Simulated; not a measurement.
# Nd4Au2P4O2, PBE: a self-consistent calculation at fixed positions

Program: an electronic-structure code (development build), plane waves with its own PAW datasets. The cell is strained, with displaced atoms. It was generated, and needn't be a real material.

## Input

Lengths are in Å, energies in eV and positions fractional. Keys for the starting density, mixing and convergence are left out.

```yaml
crystal:
  lattice:
    - [-0.05665, 4.029371, -0.100833]
    - [7.520124, -2.115768, 0.047421]
    - [-1.019779, 2.206846, -7.650014]
  atoms:
    - { symbol: Nd, position: [0.155327, 0.959016, 0.673954] }
    - { symbol: Nd, position: [0.844921, 0.062224, 0.293473] }
    - { symbol: Nd, position: [0.231433, 0.64118, 0.253783] }
    - { symbol: Nd, position: [0.839531, 0.386592, 0.730816] }
    - { symbol: Au, position: [0.412107, 0.681616, 0.863314] }
    - { symbol: Au, position: [0.592907, 0.308742, 0.108455] }
    - { symbol: P, position: [0.136527, 0.263012, 0.973996] }
    - { symbol: P, position: [0.821364, 0.732884, 0.046054] }
    - { symbol: P, position: [0.556176, 0.641571, 0.555137] }
    - { symbol: P, position: [0.433611, 0.357934, 0.453043] }
    - { symbol: O, position: [0.310258, 0.93613, 0.362621] }
    - { symbol: O, position: [0.751215, 0.074649, 0.643965] }
kpoints:
  mp_grid: { grid: [5, 3, 3], shift: [0.0, 0.0, 0.5] }
magnetization:
  spin_polarized: false
scf:
  occupations: { method: fermi_dirac }
  lower_state_search: "off"
hamiltonian:
  pseudopotentials: { kind: paw }
  xc: pbe
basis:
  ecutwfc: 420
```

## Result

- Free energy: -59787.7646 eV per cell, -4982.3137 eV per atom (its zero depends on the PAW datasets)
- Energy extrapolated to zero smearing: -59786.6727 eV per cell
- Valence electrons: 126
- k-points at the start of the run: 23
- Spin: not polarised

Electrons near each atom are the smooth valence density's integral over a sphere (radii in Å: Nd 1.40, Au 1.40, P 1.39, O 0.95). The spheres may overlap, only waves up to 11 Å⁻¹ are summed, and the values aren't ionic charges.

| Atom | Electrons |
|---|---|
| Nd 1 | 11.65 |
| Nd 2 | 11.70 |
| Nd 3 | 11.72 |
| Nd 4 | 11.63 |
| Au 5 | 18.12 |
| Au 6 | 18.21 |
| P 7 | 5.00 |
| P 8 | 4.84 |
| P 9 | 4.82 |
| P 10 | 4.71 |
| O 11 | 5.74 |
| O 12 | 5.69 |

Long-wave Fourier components of the smooth valence density, as the integral over the cell of the density times exp(-iG·r), in electrons:

| h k l | d, Å | Re | Im |
|---|---|---|---|
| 0 0 1 | 7.593 | 7.37 | 1.06 |
| 0 1 0 | 7.428 | -3.25 | -0.84 |
| 0 1 -1 | 5.686 | -9.79 | 1.60 |
| 0 1 1 | 4.999 | -25.5 | -4.47 |
| 1 -1 1 | 3.858 | -5.37 | 1.22 |
| 0 0 2 | 3.797 | -20.6 | -4.80 |
| 1 0 1 | 3.757 | -11.3 | 4.98 |
| 1 0 0 | 3.733 | -12.2 | -0.26 |
| 0 2 0 | 3.714 | -6.39 | -3.45 |
| 1 -1 0 | 3.711 | -12.1 | 4.19 |
| 0 1 -2 | 3.571 | 17.4 | -2.60 |
| 0 2 -1 | 3.519 | -21.5 | -3.78 |
| 1 -1 2 | 3.220 | -9.92 | -8.83 |
| 0 1 2 | 3.218 | -25.1 | -5.39 |

This state isn't known to be the ground state. Spin polarisation was switched off, and a magnetic state may lie much lower.
